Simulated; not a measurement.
# H8Y8C4, r2SCAN: a self-consistent calculation at fixed positions

Program: an electronic-structure code (development build), plane waves with its own PAW datasets. The cell is disordered. It was generated, and needn't be a real material.

## Input

Lengths are in Å, energies in eV and positions fractional. Keys for the starting density, mixing and convergence are left out.

```yaml
crystal:
  lattice:
    - [5.710039, -0.622424, -0.413564]
    - [-0.136844, 6.179755, 1.724474]
    - [0.801278, -5.017583, 6.954463]
  atoms:
    - { symbol: H, position: [0.972972, 0.023972, 0.472809] }
    - { symbol: H, position: [0.545522, 0.345657, 0.500978] }
    - { symbol: H, position: [0.832661, 0.624992, 0.354175] }
    - { symbol: H, position: [0.240846, 0.090117, 0.162702] }
    - { symbol: H, position: [0.861885, 0.258005, 0.913041] }
    - { symbol: H, position: [0.92088, 0.066261, 0.983778] }
    - { symbol: H, position: [0.294592, 0.088076, 0.30125] }
    - { symbol: H, position: [0.261292, 0.749119, 0.976307] }
    - { symbol: "Y", position: [0.837049, 0.966338, 0.221086] }
    - { symbol: "Y", position: [0.352457, 0.487932, 0.740977] }
    - { symbol: "Y", position: [0.063347, 0.957364, 0.724918] }
    - { symbol: "Y", position: [0.215652, 0.769508, 0.357735] }
    - { symbol: "Y", position: [0.183311, 0.354107, 0.058642] }
    - { symbol: "Y", position: [0.556331, 0.007136, 0.92666] }
    - { symbol: "Y", position: [0.609517, 0.045997, 0.58293] }
    - { symbol: "Y", position: [0.931426, 0.439012, 0.5108] }
    - { symbol: C, position: [0.920204, 0.32228, 0.758387] }
    - { symbol: C, position: [0.419752, 0.911719, 0.161903] }
    - { symbol: C, position: [0.129159, 0.941421, 0.995617] }
    - { symbol: C, position: [0.762084, 0.459518, 0.182236] }
kpoints:
  mp_grid: { grid: [3, 3, 3], shift: [0.5, 0.0, 0.5] }
magnetization:
  spin_polarized: false
scf:
  occupations: { method: fermi_dirac }
  lower_state_search: "off"
hamiltonian:
  pseudopotentials: { kind: paw }
  xc: r2scan
basis:
  ecutwfc: 500
```

## Result

- Free energy: -31999.3952 eV per cell, -1599.9698 eV per atom (its zero depends on the PAW datasets)
- Energy extrapolated to zero smearing: -31999.2476 eV per cell
- Valence electrons: 112
- k-points at the start of the run: 14
- Spin: not polarised

Electrons near each atom are the smooth valence density's integral over a sphere (radii in Å: H 0.66, Y 1.40, C 1.06). The spheres may overlap, only waves up to 11 Å⁻¹ are summed, and the values aren't ionic charges.

| Atom | Electrons |
|---|---|
| H 1 | 0.68 |
| H 2 | 0.66 |
| H 3 | 0.63 |
| H 4 | 0.63 |
| H 5 | 0.63 |
| H 6 | 0.71 |
| H 7 | 0.61 |
| H 8 | 0.64 |
| Y 9 | 8.98 |
| Y 10 | 8.91 |
| Y 11 | 9.12 |
| Y 12 | 9.17 |
| Y 13 | 9.02 |
| Y 14 | 9.12 |
| Y 15 | 9.09 |
| Y 16 | 8.99 |
| C 17 | 3.53 |
| C 18 | 3.63 |
| C 19 | 3.71 |
| C 20 | 3.25 |

Long-wave Fourier components of the smooth valence density, as its integral over the cell times exp(-iG·r), in electrons:

| h k l | d, Å | Re | Im |
|---|---|---|---|
| 0 0 1 | 8.070 | 1.05 | 3.93 |
| 0 1 0 | 5.978 | 16.5 | -3.47 |
| 0 1 -1 | 5.836 | -1.98 | -3.00 |
| 1 0 0 | 5.691 | 9.91 | -6.34 |
| 1 0 1 | 4.766 | -2.10 | -12.1 |
| 1 0 -1 | 4.543 | -6.75 | -3.05 |
| 1 -1 1 | 4.426 | 7.30 | 9.57 |
| 1 -1 0 | 4.391 | -13.6 | 9.37 |
| 0 1 1 | 4.177 | 15.1 | -5.50 |
| 0 0 2 | 4.035 | -2.96 | -7.50 |
| 0 1 -2 | 4.034 | 7.31 | -8.75 |
| 1 1 0 | 3.897 | 1.78 | 5.37 |
| 1 1 -1 | 3.795 | -2.14 | -3.52 |
| 1 -1 2 | 3.515 | -11.0 | -7.48 |

This state isn't known to be the ground state.
